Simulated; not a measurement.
# Si4O6S2, r2SCAN: a self-consistent calculation at fixed positions

Program: an electronic-structure code (development build), plane waves with its own PAW datasets. The cell is a known structure type with other elements put in, then strained and with its atoms displaced. It was generated, and needn't be a real material.

## Input

Lengths are in Å, energies in eV and positions fractional. Keys for the starting density, mixing and convergence are left out.

```yaml
crystal:
  lattice:
    - [4.943447, 2.800576, 0.078705]
    - [4.933597, -2.783626, 0.06615]
    - [-0.074631, -0.011131, -4.898345]
  atoms:
    - { symbol: Si, position: [0.021008, 0.32633, 0.008711] }
    - { symbol: Si, position: [0.98065, 0.677571, 0.502525] }
    - { symbol: Si, position: [0.673468, 0.982053, 0.996843] }
    - { symbol: Si, position: [0.32353, 0.010186, 0.496669] }
    - { symbol: O, position: [0.084341, 0.370467, 0.626548] }
    - { symbol: O, position: [0.927381, 0.628855, 0.133548] }
    - { symbol: O, position: [0.628737, 0.91476, 0.624173] }
    - { symbol: O, position: [0.368913, 0.09039, 0.121588] }
    - { symbol: O, position: [0.192841, 0.802583, 0.532665] }
    - { symbol: O, position: [0.80724, 0.192657, 0.024357] }
    - { symbol: S, position: [0.340519, 0.655865, 0.019091] }
    - { symbol: S, position: [0.663224, 0.347914, 0.520414] }
kpoints:
  mp_grid: { grid: [4, 4, 4], shift: [0.5, 0.0, 0.0] }
magnetization:
  spin_polarized: false
scf:
  occupations: { method: fermi_dirac, width: 0.0375 }
  lower_state_search: "off"
hamiltonian:
  pseudopotentials: { kind: paw }
  xc: r2scan
basis:
  ecutwfc: 500
```

## Result

- Free energy: -7771.8819 eV per cell, -647.6568 eV per atom (its zero depends on the PAW datasets)
- Energy extrapolated to zero smearing: -7771.8712 eV per cell
- Valence electrons: 64
- k-points at the start of the run: 32
- Spin: not polarised

Electrons near each atom are the smooth valence density's integral over a sphere (radii in Å: Si 1.40, O 0.95, S 1.32). The spheres may overlap, only waves up to 11 Å⁻¹ are summed, and the values aren't ionic charges.

| Atom | Electrons |
|---|---|
| Si 1 | 5.24 |
| Si 2 | 5.34 |
| Si 3 | 5.14 |
| Si 4 | 5.12 |
| O 5 | 5.91 |
| O 6 | 5.96 |
| O 7 | 5.94 |
| O 8 | 5.95 |
| O 9 | 5.89 |
| O 10 | 5.84 |
| S 11 | 5.21 |
| S 12 | 5.20 |

Long-wave Fourier components of the smooth valence density, as its integral over the cell times exp(-iG·r), in electrons:

| h k l | d, Å | Re | Im |
|---|---|---|---|
| 1 1 0 | 4.937 | -5.14 | 0.35 |
| 0 0 1 | 4.897 | -0.06 | 0.11 |
| 1 0 0 | 4.868 | 3.43 | -0.39 |
| 0 1 0 | 4.854 | 2.62 | 0.06 |
| 1 1 -1 | 3.530 | -0.17 | 0.19 |
| 1 0 -1 | 3.485 | 0.59 | 3.56 |
| 0 1 -1 | 3.466 | -0.17 | -4.52 |
| 0 1 1 | 3.429 | 0.70 | -4.05 |
| 1 1 1 | 3.426 | 0.38 | 0.81 |
| 1 0 1 | 3.421 | -0.79 | 3.00 |
| 2 1 0 | 2.840 | -5.01 | 0.72 |
| 1 2 0 | 2.831 | -5.90 | 0.28 |
| 1 -1 0 | 2.792 | -13.2 | 0.15 |
| 2 1 -1 | 2.487 | -4.65 | 6.48 |

This state isn't known to be the ground state.
